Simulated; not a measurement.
# CaGa3, r2SCAN: a self-consistent calculation at fixed positions

Program: an electronic-structure code (development build), plane waves with its own PAW datasets. The cell is a known structure type with other elements put in, then strained and with its atoms displaced. It was generated, and needn't be a real material.

## Input

Lengths are in Å, energies in eV and positions fractional. Keys for the starting density, mixing and convergence are left out.

```yaml
crystal:
  lattice:
    - [4.35766, 0.009564, 0.05106]
    - [0.009564, 4.228611, -0.01302]
    - [0.05106, -0.01302, 4.378597]
  atoms:
    - { symbol: Ca, position: [0.021628, 0.017686, 0.982231] }
    - { symbol: Ga, position: [0.020458, 0.499256, 0.497755] }
    - { symbol: Ga, position: [0.513522, 0.017337, 0.480081] }
    - { symbol: Ga, position: [0.500002, 0.507882, 0.008776] }
kpoints:
  mp_grid: { grid: [4, 4, 4], shift: [0.5, 0.5, 0.0] }
magnetization:
  spin_polarized: false
scf:
  occupations: { method: fermi_dirac }
  lower_state_search: "off"
hamiltonian:
  pseudopotentials: { kind: paw }
  xc: r2scan
basis:
  ecutwfc: 500
```

## Result

- Free energy: -13193.5826 eV per cell, -3298.3957 eV per atom (its zero depends on the PAW datasets)
- Energy extrapolated to zero smearing: -13193.5448 eV per cell
- Valence electrons: 49
- k-points at the start of the run: 32
- Spin: not polarised

Electrons near each atom are the smooth valence density's integral over a sphere (radii in Å: Ca 1.40, Ga 1.40). The spheres may overlap, only waves up to 11 Å⁻¹ are summed, and the values aren't ionic charges.

| Atom | Electrons |
|---|---|
| Ca 1 | 8.60 |
| Ga 2 | 11.91 |
| Ga 3 | 11.90 |
| Ga 4 | 11.93 |

Long-wave Fourier components of the smooth valence density, as its integral over the cell times exp(-iG·r), in electrons:

| h k l | d, Å | Re | Im |
|---|---|---|---|
| 0 0 1 | 4.378 | -3.39 | -1.26 |
| 1 0 0 | 4.357 | -3.57 | -1.45 |
| 0 1 0 | 4.229 | -3.57 | -1.47 |
| 1 0 1 | 3.125 | -3.44 | 1.80 |
| 1 0 -1 | 3.053 | -3.78 | -2.51 |
| 0 1 -1 | 3.051 | -3.40 | 0.74 |
| 1 1 0 | 3.041 | -3.45 | 1.05 |
| 0 1 1 | 3.032 | -3.46 | 0.97 |
| 1 -1 0 | 3.027 | -3.44 | 1.31 |
| 1 -1 1 | 2.514 | 29.0 | 0.60 |
| 1 1 1 | 2.512 | 29.0 | -2.93 |
| 1 1 -1 | 2.484 | 28.1 | -5.22 |
| 1 -1 -1 | 2.466 | 28.5 | -1.78 |
| 0 0 2 | 2.189 | 25.9 | 2.11 |

This state isn't known to be the ground state.
